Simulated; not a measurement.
# SbLa, a composed functional: a self-consistent calculation at fixed positions

Program: an electronic-structure code (development build), plane waves with its own PAW datasets. The cell is a known structure type with other elements put in, then strained and with its atoms displaced. It was generated, and needn't be a real material.

## Input

Lengths are in Å, energies in eV and positions fractional. Keys for the starting density, mixing and convergence are left out.

```yaml
crystal:
  lattice:
    - [3.832688, -0.029031, -0.041078]
    - [-0.029031, 3.892812, 0.060878]
    - [-0.041078, 0.060878, 3.775085]
  atoms:
    - { symbol: Sb, position: [0.981078, 0.986673, 0.008362] }
    - { symbol: La, position: [0.479146, 0.482953, 0.49636] }
kpoints:
  mp_grid: { grid: [5, 5, 5], shift: [0.0, 0.0, 0.5] }
magnetization:
  spin_polarized: false
scf:
  occupations: { method: gaussian, width: 0.056 }
  lower_state_search: "off"
hamiltonian:
  pseudopotentials: { kind: paw }
  xc: { exchange: { b88: 0.68, pbe: 0.32 }, correlation: pbesol }
basis:
  ecutwfc: 420
```

## Result

- Free energy: -12787.7022 eV per cell, -6393.8511 eV per atom (its zero depends on the PAW datasets)
- Energy extrapolated to zero smearing: -12787.7009 eV per cell
- Valence electrons: 26
- k-points at the start of the run: 63
- Spin: not polarised

Electrons near each atom are the smooth valence density's integral over a sphere (radii in Å: Sb 1.40, La 1.40). The spheres may overlap, only waves up to 11 Å⁻¹ are summed, and the values aren't ionic charges.

| Atom | Electrons |
|---|---|
| Sb 1 | 13.32 |
| La 2 | 8.28 |

Long-wave Fourier components of the smooth valence density, as its integral over the cell times exp(-iG·r), in electrons:

| h k l | d, Å | Re | Im |
|---|---|---|---|
| 0 1 0 | 3.891 | 5.04 | 0.28 |
| 1 0 0 | 3.832 | 5.03 | 0.53 |
| 0 0 1 | 3.773 | 5.05 | -0.69 |
| 0 1 1 | 2.752 | 11.7 | 0.70 |
| 1 -1 0 | 2.750 | 11.7 | 0.37 |
| 1 0 -1 | 2.717 | 11.4 | 1.75 |
| 1 1 0 | 2.711 | 11.2 | 2.42 |
| 0 1 -1 | 2.667 | 11.1 | 1.36 |
| 1 0 1 | 2.660 | 11.1 | 1.02 |
| 1 -1 -1 | 2.263 | 4.46 | 0.58 |
| 1 1 1 | 2.209 | 4.39 | 0.43 |
| 1 1 -1 | 2.194 | 4.21 | 1.18 |
| 1 -1 1 | 2.184 | 4.35 | -0.20 |
| 0 2 0 | 1.946 | 6.67 | 1.19 |

This state isn't known to be the ground state.
